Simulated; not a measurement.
# Na4Tb4, PBE: a self-consistent calculation at fixed positions

Program: an electronic-structure code (development build), plane waves with its own PAW datasets. The cell is a slab in vacuum. It was generated, and needn't be a real material.

## Input

Lengths are in Å, energies in eV and positions fractional. Keys for the starting density, mixing and convergence are left out.

```yaml
crystal:
  lattice:
    - [4.038627, 0.0, 0.0]
    - [0.099782, 5.781307, 0.0]
    - [0.0, 0.0, 19.956473]
  atoms:
    - { symbol: Na, position: [0.262237, 0.241525, 0.048852] }
    - { symbol: Na, position: [0.757886, 0.749422, 0.155275] }
    - { symbol: Na, position: [0.23066, 0.247492, 0.255782] }
    - { symbol: Na, position: [0.747037, 0.747443, 0.355991] }
    - { symbol: Tb, position: [0.239913, 0.753791, 0.050711] }
    - { symbol: Tb, position: [0.745151, 0.240323, 0.155895] }
    - { symbol: Tb, position: [0.242356, 0.762999, 0.251406] }
    - { symbol: Tb, position: [0.74865, 0.252431, 0.358338] }
kpoints:
  mp_grid: { grid: [5, 3, 1], shift: [0.5, 0.5, 0.0] }
magnetization:
  spin_polarized: false
scf:
  occupations: { method: fermi_dirac }
  lower_state_search: "off"
hamiltonian:
  pseudopotentials: { kind: paw }
  xc: pbe
basis:
  ecutwfc: 420
```

## Result

- Free energy: -45691.7424 eV per cell, -5711.4678 eV per atom (its zero depends on the PAW datasets)
- Energy extrapolated to zero smearing: -45689.9430 eV per cell
- Valence electrons: 112
- k-points at the start of the run: 8
- Spin: not polarised

Electrons near each atom are the smooth valence density's integral over a sphere (radii in Å: Na 1.40, Tb 1.40). The spheres may overlap, only waves up to 11 Å⁻¹ are summed, and the values aren't ionic charges.

| Atom | Electrons |
|---|---|
| Na 1 | 8.46 |
| Na 2 | 8.66 |
| Na 3 | 8.65 |
| Na 4 | 8.47 |
| Tb 5 | 16.89 |
| Tb 6 | 16.94 |
| Tb 7 | 16.96 |
| Tb 8 | 16.90 |

Long-wave Fourier components of the smooth valence density, as its integral over the cell times exp(-iG·r), in electrons:

| h k l | d, Å | Re | Im |
|---|---|---|---|
| 0 0 1 | 19.956 | 24.0 | -80.7 |
| 0 0 2 | 9.978 | -21.0 | -13.5 |
| 0 0 3 | 6.652 | 13.9 | -11.4 |
| 0 1 0 | 5.781 | 2.87 | -0.01 |
| 0 1 1 | 5.553 | -0.61 | 5.92 |
| 0 1 -1 | 5.553 | 3.65 | 10.3 |
| 0 1 2 | 5.002 | 4.42 | 1.07 |
| 0 1 -2 | 5.002 | -6.46 | 4.33 |
| 0 0 4 | 4.989 | -7.52 | -17.7 |
| 0 1 3 | 4.364 | -6.37 | 4.63 |
| 0 1 -3 | 4.364 | 5.03 | 3.29 |
| 1 0 0 | 4.038 | 1.57 | 0.10 |
| 0 0 5 | 3.991 | 6.55 | -0.78 |
| 1 0 1 | 3.958 | 6.73 | -22.3 |

This state isn't known to be the ground state.
